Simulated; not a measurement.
# Rb2Cl6Re, PBE: a self-consistent calculation at fixed positions

Program: an electronic-structure code (development build), plane waves with its own PAW datasets. The cell is a known structure type with other elements put in, at an estimated volume. It was generated, and needn't be a real material.

## Input

Lengths are in Å, energies in eV and positions fractional. Keys for the starting density, mixing and convergence are left out.

```yaml
crystal:
  lattice:
    - [0.0, 5.064457, 5.064457]
    - [5.064457, 0.0, 5.064457]
    - [5.064457, 5.064457, 0.0]
  atoms:
    - { symbol: Rb, position: [0.25, 0.25, 0.25] }
    - { symbol: Rb, position: [0.75, 0.75, 0.75] }
    - { symbol: Cl, position: [0.7698, 0.2302, 0.2302] }
    - { symbol: Cl, position: [0.2302, 0.7698, 0.2302] }
    - { symbol: Cl, position: [0.2302, 0.7698, 0.7698] }
    - { symbol: Cl, position: [0.7698, 0.2302, 0.7698] }
    - { symbol: Cl, position: [0.2302, 0.2302, 0.7698] }
    - { symbol: Cl, position: [0.7698, 0.7698, 0.2302] }
    - { symbol: Re, position: [0.0, 0.0, 0.0] }
kpoints:
  mp_grid: { grid: [3, 3, 3], shift: [0.0, 0.0, 0.0] }
magnetization:
  spin_polarized: false
scf:
  occupations: { method: fermi_dirac }
  lower_state_search: "off"
hamiltonian:
  pseudopotentials: { kind: paw }
  xc: pbe
basis:
  ecutwfc: 420
```

## Result

- Free energy: -23890.9249 eV per cell, -2654.5472 eV per atom (its zero depends on the PAW datasets)
- Energy extrapolated to zero smearing: -23890.7569 eV per cell
- Valence electrons: 75
- k-points at the start of the run: 4
- Spin: not polarised

Electrons near each atom are the smooth valence density's integral over a sphere (radii in Å: Rb 1.40, Cl 1.28, Re 1.40). The spheres may overlap, only waves up to 11 Å⁻¹ are summed, and the values aren't ionic charges.

| Atom | Electrons |
|---|---|
| Rb 1 | 7.44 |
| Rb 2 | 7.44 |
| Cl 3 | 6.27 |
| Cl 4 | 6.27 |
| Cl 5 | 6.27 |
| Cl 6 | 6.27 |
| Cl 7 | 6.27 |
| Cl 8 | 6.27 |
| Re 9 | 13.77 |

Long-wave Fourier components of the smooth valence density, as its integral over the cell times exp(-iG·r), in electrons:

| h k l | d, Å | Re | Im |
|---|---|---|---|
| 0 0 1 | 5.848 | 16.8 | 0.00 |
| 0 1 0 | 5.848 | 16.8 | 0.00 |
| 1 0 0 | 5.848 | 16.8 | 0.00 |
| 1 1 1 | 5.848 | 16.8 | 0.00 |
| 0 1 1 | 5.064 | 10.1 | 0.00 |
| 1 0 1 | 5.064 | 10.1 | 0.00 |
| 1 1 0 | 5.064 | 10.1 | 0.00 |
| 1 2 1 | 3.581 | 11.4 | 0.00 |
| 2 1 1 | 3.581 | 11.4 | 0.00 |
| 0 1 -1 | 3.581 | 11.4 | 0.00 |
| 1 0 -1 | 3.581 | 11.4 | 0.00 |
| 1 1 2 | 3.581 | 11.4 | 0.00 |
| 1 -1 0 | 3.581 | 11.4 | 0.00 |
| 0 1 2 | 3.054 | 7.41 | 0.00 |

This state isn't known to be the ground state.
